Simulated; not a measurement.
# Ni2Te2, r2SCAN: a self-consistent calculation at fixed positions

Program: an electronic-structure code (development build), plane waves with its own PAW datasets. The cell matches entry 1538627 of the Crystallography Open Database, at 0.981 times its volume per atom.

## Input

Lengths are in Å, energies in eV and positions fractional. Keys for the starting density, mixing and convergence are left out.

```yaml
crystal:
  lattice:
    - [3.95401118, 0.0, 0.0]
    - [-1.97700559, 3.42427303, 0.0]
    - [0.0, 0.0, 5.34486938]
  atoms:
    - { symbol: Ni, position: [0.0, 0.0, 0.0] }
    - { symbol: Ni, position: [0.0, 0.0, 0.5] }
    - { symbol: Te, position: [0.3333, 0.6667, 0.25] }
    - { symbol: Te, position: [0.6666, 0.3333, 0.75] }
kpoints:
  mp_grid: { grid: [5, 5, 4], shift: [0.0, 0.0, 0.5] }
magnetization:
  spin_polarized: false
scf:
  occupations: { method: fermi_dirac }
  lower_state_search: "off"
hamiltonian:
  pseudopotentials: { kind: paw }
  xc: r2scan
basis:
  ecutwfc: 500
```

## Result

- Free energy: -25680.8536 eV per cell, -6420.2134 eV per atom (its zero depends on the PAW datasets)
- Energy extrapolated to zero smearing: -25680.8129 eV per cell
- Valence electrons: 68
- k-points at the start of the run: 18
- Spin: not polarised

Electrons near each atom are the smooth valence density's integral over a sphere (radii in Å: Ni 1.38, Te 1.40). The spheres may overlap, only waves up to 11 Å⁻¹ are summed, and the values aren't ionic charges.

| Atom | Electrons |
|---|---|
| Ni 1 | 17.79 |
| Ni 2 | 17.79 |
| Te 3 | 14.21 |
| Te 4 | 14.21 |

Long-wave Fourier components of the smooth valence density, as its integral over the cell times exp(-iG·r), in electrons:

| h k l | d, Å | Re | Im |
|---|---|---|---|
| 1 0 0 | 3.424 | 18.5 | 0.00 |
| 1 -1 0 | 3.424 | 18.5 | 0.00 |
| 0 1 0 | 3.424 | 18.5 | 0.00 |
| 1 0 1 | 2.883 | -15.6 | 0.00 |
| 1 0 -1 | 2.883 | 15.6 | 0.00 |
| 1 -1 1 | 2.883 | 15.6 | 0.00 |
| 1 -1 -1 | 2.883 | -15.6 | 0.00 |
| 0 1 1 | 2.883 | 15.7 | 0.00 |
| 0 1 -1 | 2.883 | -15.7 | 0.00 |
| 0 0 2 | 2.672 | 8.95 | 0.00 |
| 1 0 2 | 2.107 | 28.3 | 0.00 |
| 1 0 -2 | 2.107 | 28.3 | 0.00 |
| 1 -1 2 | 2.107 | 28.3 | 0.00 |
| 1 -1 -2 | 2.107 | 28.3 | 0.00 |

This state isn't known to be the ground state.
